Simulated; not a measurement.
# O2Zr6, r2SCAN: a self-consistent calculation at fixed positions

Program: an electronic-structure code (development build), plane waves with its own PAW datasets. The cell is strained, with displaced atoms. It was generated, and needn't be a real material.

## Input

Lengths are in Å, energies in eV and positions fractional. Keys for the starting density, mixing and convergence are left out.

```yaml
crystal:
  lattice:
    - [2.813888, 4.92099, 0.013153]
    - [-2.844618, 4.938732, 0.022341]
    - [0.00176, -3.267651, 5.531291]
  atoms:
    - { symbol: O, position: [0.988117, 0.017199, 0.996049] }
    - { symbol: O, position: [0.477479, 0.499196, 0.513039] }
    - { symbol: Zr, position: [0.604561, 0.91398, 0.741112] }
    - { symbol: Zr, position: [0.246145, 0.612119, 0.758459] }
    - { symbol: Zr, position: [0.927405, 0.217148, 0.747362] }
    - { symbol: Zr, position: [0.442911, 0.068263, 0.267429] }
    - { symbol: Zr, position: [0.771632, 0.378777, 0.233756] }
    - { symbol: Zr, position: [0.083777, 0.757898, 0.256507] }
kpoints:
  mp_grid: { grid: [4, 4, 3], shift: [0.5, 0.5, 0.0] }
magnetization:
  spin_polarized: false
scf:
  occupations: { method: fermi_dirac }
  lower_state_search: "off"
hamiltonian:
  pseudopotentials: { kind: paw }
  xc: r2scan
basis:
  ecutwfc: 500
```

## Result

- Free energy: -26313.0524 eV per cell, -3289.1315 eV per atom (its zero depends on the PAW datasets)
- Energy extrapolated to zero smearing: -26312.9735 eV per cell
- Valence electrons: 84
- k-points at the start of the run: 24
- Spin: not polarised

Electrons near each atom are the smooth valence density's integral over a sphere (radii in Å: O 0.95, Zr 1.40). The spheres may overlap, only waves up to 11 Å⁻¹ are summed, and the values aren't ionic charges.

| Atom | Electrons |
|---|---|
| O 1 | 5.81 |
| O 2 | 5.71 |
| Zr 3 | 9.99 |
| Zr 4 | 10.04 |
| Zr 5 | 10.03 |
| Zr 6 | 9.95 |
| Zr 7 | 10.02 |
| Zr 8 | 9.96 |

Long-wave Fourier components of the smooth valence density, as its integral over the cell times exp(-iG·r), in electrons:

| h k l | d, Å | Re | Im |
|---|---|---|---|
| 0 0 1 | 5.543 | -0.67 | 0.69 |
| 0 1 0 | 4.727 | 4.66 | 0.07 |
| 1 1 -1 | 4.717 | 2.09 | -3.19 |
| 1 0 0 | 4.696 | 1.70 | 1.31 |
| 1 1 0 | 4.253 | 13.2 | 2.26 |
| 0 1 -1 | 4.223 | 10.1 | -1.13 |
| 1 0 -1 | 4.216 | 10.1 | 1.41 |
| 0 1 1 | 3.185 | 5.31 | -0.62 |
| 1 0 1 | 3.170 | 10.1 | 1.55 |
| 1 1 -2 | 3.167 | 8.29 | 0.55 |
| 1 2 -1 | 2.850 | -5.87 | -0.57 |
| 2 1 -1 | 2.834 | -8.28 | 3.44 |
| 1 -1 0 | 2.829 | -9.28 | 3.74 |
| 0 0 2 | 2.772 | -23.3 | -0.17 |

This state isn't known to be the ground state.
